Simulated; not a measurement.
# Ge2H2, PBE0: a self-consistent calculation at fixed positions

Program: an electronic-structure code (development build), plane waves with its own PAW datasets. The cell is a known structure type with other elements put in, at an estimated volume. It was generated, and needn't be a real material.

## Input

Lengths are in Å, energies in eV and positions fractional. Keys for the starting density, mixing and convergence are left out.

```yaml
crystal:
  lattice:
    - [4.021757, 0.0, 0.0]
    - [-2.010879, 3.482947, 0.0]
    - [0.0, 0.0, 5.670363]
  atoms:
    - { symbol: Ge, position: [0.3333, 0.6667, 0.075] }
    - { symbol: Ge, position: [0.6667, 0.3333, 0.925] }
    - { symbol: H, position: [0.3333, 0.6667, 0.337963] }
    - { symbol: H, position: [0.6667, 0.3333, 0.662037] }
kpoints:
  mp_grid: { grid: [3, 3, 2], shift: [0, 0, 0] }
magnetization:
  spin_polarized: false
scf:
  occupations: { method: fermi_dirac }
hamiltonian:
  pseudopotentials: { kind: paw }
  xc: pbe0
basis:
  ecutwfc: 420
```

## Result

The hybrid ran on the mesh above. Its free energy and density were then corrected to a 5×5×3 mesh, by adding the change that a PBE run showed between the two meshes.

- Free energy: -8623.0730 eV per cell, -2155.7682 eV per atom (its zero depends on the PAW datasets)
- Valence electrons: 30
- k-points at the start of the run: 8
- Spin: not polarised

Electrons near each atom are the smooth valence density's integral over a sphere (radii in Å: Ge 1.40, H 0.66). The spheres may overlap, only waves up to 11 Å⁻¹ are summed, and the values aren't ionic charges.

| Atom | Electrons |
|---|---|
| Ge 1 | 13.23 |
| Ge 2 | 13.23 |
| H 3 | 0.70 |
| H 4 | 0.70 |

Long-wave Fourier components of the smooth valence density, as the integral over the cell of the density times exp(-iG·r), in electrons:

| h k l | d, Å | Re | Im |
|---|---|---|---|
| 0 0 1 | 5.670 | 21.1 | 0.00 |
| 0 1 0 | 3.483 | -11.2 | 0.00 |
| 1 0 0 | 3.483 | -11.2 | 0.00 |
| 1 -1 0 | 3.483 | -11.3 | 0.00 |
| 0 1 1 | 2.968 | 0.33 | 0.00 |
| 0 1 -1 | 2.968 | -16.8 | 0.00 |
| 1 0 1 | 2.968 | -16.8 | 0.00 |
| 1 0 -1 | 2.968 | 0.33 | 0.00 |
| 1 -1 1 | 2.968 | 0.32 | 0.00 |
| 1 -1 -1 | 2.968 | -16.8 | 0.00 |
| 0 0 2 | 2.835 | 10.5 | 0.00 |
| 0 1 2 | 2.199 | 5.85 | 0.00 |
| 0 1 -2 | 2.199 | -14.5 | 0.00 |
| 1 0 2 | 2.199 | -14.5 | 0.00 |

This state isn't known to be the ground state.
